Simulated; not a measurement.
# Ga12Y2, a composed functional: a self-consistent calculation at fixed positions

Program: an electronic-structure code (development build), plane waves with its own PAW datasets. The cell is disordered. It was generated, and needn't be a real material.

## Input

Lengths are in Å, energies in eV and positions fractional. Keys for the starting density, mixing and convergence are left out.

```yaml
crystal:
  lattice:
    - [6.765717, 0.714748, 0.095602]
    - [-0.131374, 6.034674, 0.403677]
    - [-0.457271, -0.553018, 7.071453]
  atoms:
    - { symbol: Ga, position: [0.374282, 0.337524, 0.588515] }
    - { symbol: Ga, position: [0.496319, 0.007469, 0.157533] }
    - { symbol: Ga, position: [0.674846, 0.075179, 0.486955] }
    - { symbol: Ga, position: [0.63461, 0.513561, 0.165985] }
    - { symbol: Ga, position: [0.855506, 0.135575, 0.177772] }
    - { symbol: Ga, position: [0.041885, 0.149383, 0.573035] }
    - { symbol: Ga, position: [0.255203, 0.422634, 0.21866] }
    - { symbol: Ga, position: [0.172572, 0.891672, 0.299529] }
    - { symbol: Ga, position: [0.618064, 0.235905, 0.880314] }
    - { symbol: Ga, position: [0.035508, 0.321921, 0.913082] }
    - { symbol: Ga, position: [0.042763, 0.577973, 0.500409] }
    - { symbol: Ga, position: [0.496862, 0.707164, 0.468823] }
    - { symbol: "Y", position: [0.287076, 0.713127, 0.872106] }
    - { symbol: "Y", position: [0.780764, 0.754458, 0.815104] }
kpoints:
  mp_grid: { grid: [3, 3, 3], shift: [0.0, 0.0, 0.5] }
magnetization:
  spin_polarized: false
scf:
  occupations: { method: methfessel_paxton, width: 0.0216 }
  lower_state_search: "off"
hamiltonian:
  pseudopotentials: { kind: paw }
  xc: { exchange: rpbe, correlation: lyp }
basis:
  ecutwfc: 420
```

## Result

- Free energy: -53172.9996 eV per cell, -3798.0714 eV per atom (its zero depends on the PAW datasets)
- Energy extrapolated to zero smearing: -53172.9994 eV per cell
- Valence electrons: 178
- k-points at the start of the run: 14
- Spin: not polarised

Electrons near each atom are the smooth valence density's integral over a sphere (radii in Å: Ga 1.40, Y 1.40). The spheres may overlap, only waves up to 11 Å⁻¹ are summed, and the values aren't ionic charges.

| Atom | Electrons |
|---|---|
| Ga 1 | 12.16 |
| Ga 2 | 12.11 |
| Ga 3 | 12.13 |
| Ga 4 | 12.05 |
| Ga 5 | 12.18 |
| Ga 6 | 12.07 |
| Ga 7 | 12.00 |
| Ga 8 | 12.10 |
| Ga 9 | 12.08 |
| Ga 10 | 11.99 |
| Ga 11 | 12.06 |
| Ga 12 | 12.11 |
| Y 13 | 8.90 |
| Y 14 | 8.88 |

Long-wave Fourier components of the smooth valence density, as its integral over the cell times exp(-iG·r), in electrons:

| h k l | d, Å | Re | Im |
|---|---|---|---|
| 0 0 1 | 7.096 | -11.0 | -16.3 |
| 1 0 0 | 6.769 | -7.56 | -3.23 |
| 0 1 0 | 6.028 | -1.64 | -19.1 |
| 1 0 -1 | 5.045 | 0.96 | 4.19 |
| 1 0 1 | 4.763 | -8.19 | 20.5 |
| 1 1 0 | 4.701 | 8.29 | 7.91 |
| 0 1 -1 | 4.605 | -8.70 | -1.28 |
| 0 1 1 | 4.583 | 1.68 | -17.5 |
| 1 -1 0 | 4.325 | -9.03 | 25.1 |
| 1 1 -1 | 4.001 | 8.91 | 2.45 |
| 1 1 1 | 3.842 | -3.50 | -19.6 |
| 1 -1 -1 | 3.749 | -10.5 | -11.7 |
| 1 -1 1 | 3.640 | -9.12 | -1.70 |
| 0 0 2 | 3.548 | 7.86 | -5.62 |

This state isn't known to be the ground state.
